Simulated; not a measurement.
# Fe2I3Se, r2SCAN: a self-consistent calculation at fixed positions

Program: an electronic-structure code (development build), plane waves with its own PAW datasets. The cell is a crystal's, with a point defect. It was generated, and needn't be a real material.

## Input

Lengths are in Å, energies in eV and positions fractional. Keys for the starting density, mixing and convergence are left out.

```yaml
crystal:
  lattice:
    - [5.88936, 3.321021, -0.042074]
    - [-1.9965, 3.378836, 0.008597]
    - [-0.042331, -0.007854, 6.441207]
  atoms:
    - { symbol: Fe, position: [0.9999, 0.945849, 0.985025] }
    - { symbol: Fe, position: [0.502311, 0.508605, 0.993239] }
    - { symbol: I, position: [0.187981, 0.369041, 0.194654] }
    - { symbol: Se, position: [0.702259, 0.063921, 0.282508] }
    - { symbol: I, position: [0.338304, 0.914727, 0.75914] }
    - { symbol: I, position: [0.797543, 0.490498, 0.824641] }
kpoints:
  mp_grid: { grid: [3, 5, 3], shift: [0.5, 0.0, 0.0] }
magnetization:
  spin_polarized: false
scf:
  occupations: { method: fermi_dirac }
  lower_state_search: "off"
hamiltonian:
  pseudopotentials: { kind: paw }
  xc: r2scan
total_charge: 2
basis:
  ecutwfc: 500
```

## Result

- Free energy: -37045.8007 eV per cell, -6174.3001 eV per atom (its zero depends on the PAW datasets)
- Energy extrapolated to zero smearing: -37045.6450 eV per cell
- Valence electrons: 97
- k-points at the start of the run: 23
- Spin: not polarised

Electrons near each atom are the smooth valence density's integral over a sphere (radii in Å: Fe 1.40, I 1.40, Se 1.40). The spheres may overlap, only waves up to 11 Å⁻¹ are summed, and the values aren't ionic charges.

| Atom | Electrons |
|---|---|
| Fe 1 | 15.41 |
| Fe 2 | 15.57 |
| I 3 | 14.95 |
| Se 4 | 14.44 |
| I 5 | 14.92 |
| I 6 | 15.07 |

Long-wave Fourier components of the smooth valence density, as its integral over the cell times exp(-iG·r), in electrons:

| h k l | d, Å | Re | Im |
|---|---|---|---|
| 1 0 0 | 6.759 | -2.09 | 1.88 |
| 0 0 1 | 6.441 | 38.8 | 1.86 |
| 1 0 -1 | 4.692 | 2.94 | 2.22 |
| 1 0 1 | 4.634 | 4.69 | -5.15 |
| 0 1 0 | 3.924 | 0.80 | -3.28 |
| 1 -1 0 | 3.424 | 7.08 | -0.15 |
| 2 0 0 | 3.380 | -7.15 | 1.46 |
| 1 1 0 | 3.364 | 11.5 | -3.10 |
| 0 1 1 | 3.357 | -27.2 | -0.34 |
| 0 1 -1 | 3.345 | 7.58 | 6.02 |
| 0 0 2 | 3.220 | -11.8 | 10.8 |
| 1 -1 -1 | 3.036 | -7.32 | 1.34 |
| 1 -1 1 | 3.011 | 52.8 | -14.1 |
| 2 0 -1 | 3.008 | 44.5 | -3.58 |

This state isn't known to be the ground state.
